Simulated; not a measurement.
# Ir4B4Si4, PBE with spin-orbit coupling: a self-consistent calculation at fixed positions

Program: an electronic-structure code (development build), plane waves with its own PAW datasets. The cell is a known structure type with other elements put in, at an estimated volume. It was generated, and needn't be a real material.

## Input

Lengths are in Å, energies in eV and positions fractional. Keys for the starting density, mixing and convergence are left out.

```yaml
crystal:
  lattice:
    - [0.0, 4.497621, 3.340751]
    - [0.0, -4.497621, 3.340751]
    - [5.134028, 0.0, -3.340751]
  atoms:
    - { symbol: Ir, position: [0.65122, 0.62182, 0.27304] }
    - { symbol: Ir, position: [0.34878, 0.37818, 0.72696] }
    - { symbol: Ir, position: [0.12818, 0.59878, 0.22696] }
    - { symbol: Ir, position: [0.37182, 0.90122, 0.77304] }
    - { symbol: B, position: [0.7, 0.314, 0.97] }
    - { symbol: B, position: [0.344, 0.73, 0.03] }
    - { symbol: B, position: [0.48, 0.594, 0.53] }
    - { symbol: B, position: [0.064, 0.95, 0.47] }
    - { symbol: Si, position: [0.8671, 0.5419, 0.7282] }
    - { symbol: Si, position: [0.8137, 0.1389, 0.2718] }
    - { symbol: Si, position: [0.8889, 0.0637, 0.7718] }
    - { symbol: Si, position: [0.2919, 0.1171, 0.2282] }
kpoints:
  mp_grid: { grid: [4, 4, 4], shift: [0.5, 0.5, 0.5] }
magnetization:
  noncollinear: true
  spin_orbit: true
scf:
  occupations: { method: cold, width: 0.1797 }
hamiltonian:
  pseudopotentials: { kind: paw_fr }
  xc: pbe
basis:
  ecutwfc: 420
```

## Result

- Free energy: -51033.2756 eV per cell, -4252.7730 eV per atom (its zero depends on the PAW datasets)
- Energy extrapolated to zero smearing: -51033.2788 eV per cell
- Valence electrons: 96
- k-points at the start of the run: 15
- Spin: spinor wavefunctions, with every site's spin moment under 0.01 μB

Electrons near each atom are the smooth valence density's integral over a sphere (radii in Å: Ir 1.40, B 1.15, Si 1.40). The spheres may overlap, only waves up to 11 Å⁻¹ are summed, and the values aren't ionic charges.

| Atom | Electrons |
|---|---|
| Ir 1 | 16.29 |
| Ir 2 | 16.29 |
| Ir 3 | 16.29 |
| Ir 4 | 16.29 |
| B 5 | 3.15 |
| B 6 | 3.15 |
| B 7 | 3.15 |
| B 8 | 3.15 |
| Si 9 | 3.28 |
| Si 10 | 3.28 |
| Si 11 | 3.28 |
| Si 12 | 3.28 |

Long-wave Fourier components of the smooth valence density, as its integral over the cell times exp(-iG·r), in electrons:

| h k l | d, Å | Re | Im |
|---|---|---|---|
| 0 1 0 | 4.754 | -17.2 | 14.1 |
| 0 1 -1 | 4.754 | -14.1 | -17.2 |
| 1 0 0 | 4.754 | -14.1 | -17.2 |
| 1 0 -1 | 4.754 | -17.2 | 14.1 |
| 1 -1 1 | 3.383 | -10.7 | 0.00 |
| 1 -1 -1 | 3.383 | -10.7 | 0.00 |
| 0 1 1 | 2.885 | 13.8 | 14.2 |
| 0 1 -2 | 2.885 | 14.2 | -13.8 |
| 1 0 1 | 2.885 | 14.2 | -13.8 |
| 1 0 -2 | 2.885 | 13.8 | 14.2 |
| 1 1 0 | 2.800 | -0.56 | -1.69 |
| 1 1 -2 | 2.800 | -0.56 | -1.69 |
| 0 2 -1 | 2.682 | 31.9 | -0.28 |
| 2 0 -1 | 2.682 | 31.9 | -0.28 |

This state isn't known to be the ground state.
